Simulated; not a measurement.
# S8Bi8Cl8Se, a composed functional: a self-consistent calculation at fixed positions

Program: an electronic-structure code (development build), plane waves with its own PAW datasets. The cell is a crystal's, with a point defect. It was generated, and needn't be a real material.

## Input

Lengths are in Å, energies in eV and positions fractional. Keys for the starting density, mixing and convergence are left out.

```yaml
crystal:
  lattice:
    - [7.997638, 0.049413, -0.008801]
    - [0.050945, 8.305088, -0.269778]
    - [-0.011346, -0.337332, 10.186548]
  atoms:
    - { symbol: S, position: [0.823011, 0.124565, 0.950001] }
    - { symbol: S, position: [0.819897, 0.620991, 0.944119] }
    - { symbol: S, position: [0.67934, 0.368544, 0.449537] }
    - { symbol: S, position: [0.675937, 0.872449, 0.451362] }
    - { symbol: S, position: [0.320158, 0.125633, 0.54704] }
    - { symbol: S, position: [0.318461, 0.623519, 0.548992] }
    - { symbol: S, position: [0.179788, 0.368345, 0.047258] }
    - { symbol: S, position: [0.175262, 0.874549, 0.050883] }
    - { symbol: Bi, position: [0.140153, 0.128234, 0.864398] }
    - { symbol: Bi, position: [0.136059, 0.632752, 0.86829] }
    - { symbol: Bi, position: [0.363006, 0.378551, 0.36979] }
    - { symbol: Bi, position: [0.361916, 0.874431, 0.369705] }
    - { symbol: Bi, position: [0.63877, 0.118237, 0.633461] }
    - { symbol: Bi, position: [0.643206, 0.619757, 0.635554] }
    - { symbol: Bi, position: [0.860347, 0.378578, 0.133386] }
    - { symbol: Bi, position: [0.862952, 0.881397, 0.130485] }
    - { symbol: Cl, position: [0.517643, 0.12461, 0.193788] }
    - { symbol: Cl, position: [0.519564, 0.627005, 0.189849] }
    - { symbol: Cl, position: [0.985809, 0.37593, 0.690594] }
    - { symbol: Cl, position: [0.97752, 0.880053, 0.696937] }
    - { symbol: Cl, position: [0.015973, 0.123811, 0.312023] }
    - { symbol: Cl, position: [0.019381, 0.622073, 0.307427] }
    - { symbol: Cl, position: [0.480326, 0.377141, 0.81201] }
    - { symbol: Cl, position: [0.477193, 0.875979, 0.80512] }
    - { symbol: Se, position: [0.450609, 0.248348, 0.017341] }
kpoints:
  mp_grid: { grid: [3, 2, 2], shift: [0.5, 0.5, 0.5] }
magnetization:
  spin_polarized: false
scf:
  occupations: { method: fermi_dirac }
  lower_state_search: "off"
hamiltonian:
  pseudopotentials: { kind: paw }
  xc: { exchange: { pbe: 0.8, rpw86: 0.2 }, correlation: pbesol }
basis:
  ecutwfc: 420
```

## Result

- Free energy: -120881.4843 eV per cell, -4835.2594 eV per atom (its zero depends on the PAW datasets)
- Energy extrapolated to zero smearing: -120881.3989 eV per cell
- Valence electrons: 240
- k-points at the start of the run: 6
- Spin: not polarised

Electrons near each atom are the smooth valence density's integral over a sphere (radii in Å: S 1.32, Bi 1.40, Cl 1.28, Se 1.40). The spheres may overlap, only waves up to 11 Å⁻¹ are summed, and the values aren't ionic charges.

| Atom | Electrons |
|---|---|
| S 1 | 5.23 |
| S 2 | 5.19 |
| S 3 | 5.20 |
| S 4 | 5.22 |
| S 5 | 5.21 |
| S 6 | 5.19 |
| S 7 | 5.33 |
| S 8 | 5.23 |
| Bi 9 | 12.60 |
| Bi 10 | 12.58 |
| Bi 11 | 12.60 |
| Bi 12 | 12.60 |
| Bi 13 | 12.57 |
| Bi 14 | 12.55 |
| Bi 15 | 12.60 |
| Bi 16 | 12.57 |
| Cl 17 | 6.29 |
| Cl 18 | 6.15 |
| Cl 19 | 6.15 |
| Cl 20 | 6.15 |
| Cl 21 | 6.14 |
| Cl 22 | 6.15 |
| Cl 23 | 6.21 |
| Cl 24 | 6.15 |
| Se 25 | 15.12 |

Long-wave Fourier components of the smooth valence density, as the integral over the cell of the density times exp(-iG·r), in electrons:

| h k l | d, Å | Re | Im |
|---|---|---|---|
| 0 0 1 | 10.170 | 15.1 | -0.71 |
| 0 1 0 | 8.291 | 0.61 | -14.9 |
| 1 0 0 | 7.997 | -13.7 | -4.36 |
| 0 1 -1 | 6.643 | 2.12 | -14.6 |
| 1 0 -1 | 6.291 | 29.4 | -5.86 |
| 1 0 1 | 6.282 | 28.4 | -2.11 |
| 0 1 1 | 6.229 | -1.71 | -13.4 |
| 1 1 0 | 5.791 | -4.05 | 13.1 |
| 1 -1 0 | 5.721 | 4.26 | -13.6 |
| 1 1 -1 | 5.137 | -5.06 | 13.7 |
| 0 0 2 | 5.085 | 1.12 | -1.93 |
| 1 -1 1 | 5.083 | 3.87 | -13.6 |
| 1 1 1 | 4.934 | -1.94 | 12.1 |
| 1 -1 -1 | 4.895 | 5.52 | -14.1 |

This state isn't known to be the ground state.
